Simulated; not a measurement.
# Lu2P2O8, PBE: a self-consistent calculation at fixed positions

Program: an electronic-structure code (development build), plane waves with its own PAW datasets. The cell is a slab in vacuum. It was generated, and needn't be a real material.

## Input

Lengths are in Å, energies in eV and positions fractional. Keys for the starting density, mixing and convergence are left out.

```yaml
crystal:
  lattice:
    - [5.693173, 0.0, 0.0]
    - [-1.445871, -5.333893, 0.0]
    - [0.0, 0.0, 21.08300312]
  atoms:
    - { symbol: Lu, position: [0.346001, 0.616468, 0.58424131] }
    - { symbol: Lu, position: [0.202995, 0.806179, 0.41575869] }
    - { symbol: P, position: [0.971932, 0.015806, 0.52815731] }
    - { symbol: P, position: [0.578001, 0.400848, 0.47529402] }
    - { symbol: O, position: [0.949159, 0.040589, 0.45063664] }
    - { symbol: O, position: [0.82576, 0.517065, 0.43575494] }
    - { symbol: O, position: [0.13295, 0.832248, 0.53239128] }
    - { symbol: O, position: [0.467827, 0.159578, 0.43978314] }
    - { symbol: O, position: [0.603322, 0.374143, 0.54759512] }
    - { symbol: O, position: [0.058917, 0.251996, 0.56120245] }
    - { symbol: O, position: [0.401137, 0.574459, 0.46849071] }
    - { symbol: O, position: [0.710288, 0.90195, 0.56623255] }
kpoints:
  mp_grid: { grid: [4, 4, 1], shift: [0.5, 0.5, 0.0] }
magnetization:
  spin_polarized: false
scf:
  occupations: { method: fermi_dirac }
hamiltonian:
  pseudopotentials: { kind: paw }
  xc: pbe
basis:
  ecutwfc: 420
```

## Result

- Free energy: -35523.7483 eV per cell, -2960.3124 eV per atom (its zero depends on the PAW datasets)
- Energy extrapolated to zero smearing: -35523.7463 eV per cell
- Valence electrons: 108
- k-points at the start of the run: 8
- Spin: not polarised

Electrons near each atom are the smooth valence density's integral over a sphere (radii in Å: Lu 1.40, P 1.39, O 0.95). The spheres may overlap, only waves up to 11 Å⁻¹ are summed, and the values aren't ionic charges.

| Atom | Electrons |
|---|---|
| Lu 1 | 22.77 |
| Lu 2 | 22.80 |
| P 3 | 9.19 |
| P 4 | 9.32 |
| O 5 | 5.75 |
| O 6 | 5.78 |
| O 7 | 5.92 |
| O 8 | 5.92 |
| O 9 | 5.85 |
| O 10 | 5.98 |
| O 11 | 5.89 |
| O 12 | 5.75 |

Long-wave Fourier components of the smooth valence density, as its integral over the cell times exp(-iG·r), in electrons:

| h k l | d, Å | Re | Im |
|---|---|---|---|
| 0 0 1 | 21.083 | -97.7 | 0.16 |
| 0 0 2 | 10.541 | 69.7 | -0.25 |
| 0 0 3 | 7.028 | -31.9 | 0.25 |
| 1 0 0 | 5.495 | -4.56 | -30.6 |
| 0 1 0 | 5.334 | -6.62 | 27.3 |
| 1 0 1 | 5.317 | 2.44 | 19.1 |
| 1 0 -1 | 5.317 | 5.35 | 33.2 |
| 0 0 4 | 5.271 | -5.76 | -0.15 |
| 0 1 1 | 5.171 | 7.82 | -32.1 |
| 0 1 -1 | 5.171 | 3.53 | -14.2 |
| 1 0 2 | 4.873 | 0.34 | -2.68 |
| 1 0 -2 | 4.873 | -4.57 | -25.9 |
| 0 1 2 | 4.759 | -6.75 | 27.0 |
| 0 1 -2 | 4.759 | 0.41 | -2.82 |

This state isn't known to be the ground state.
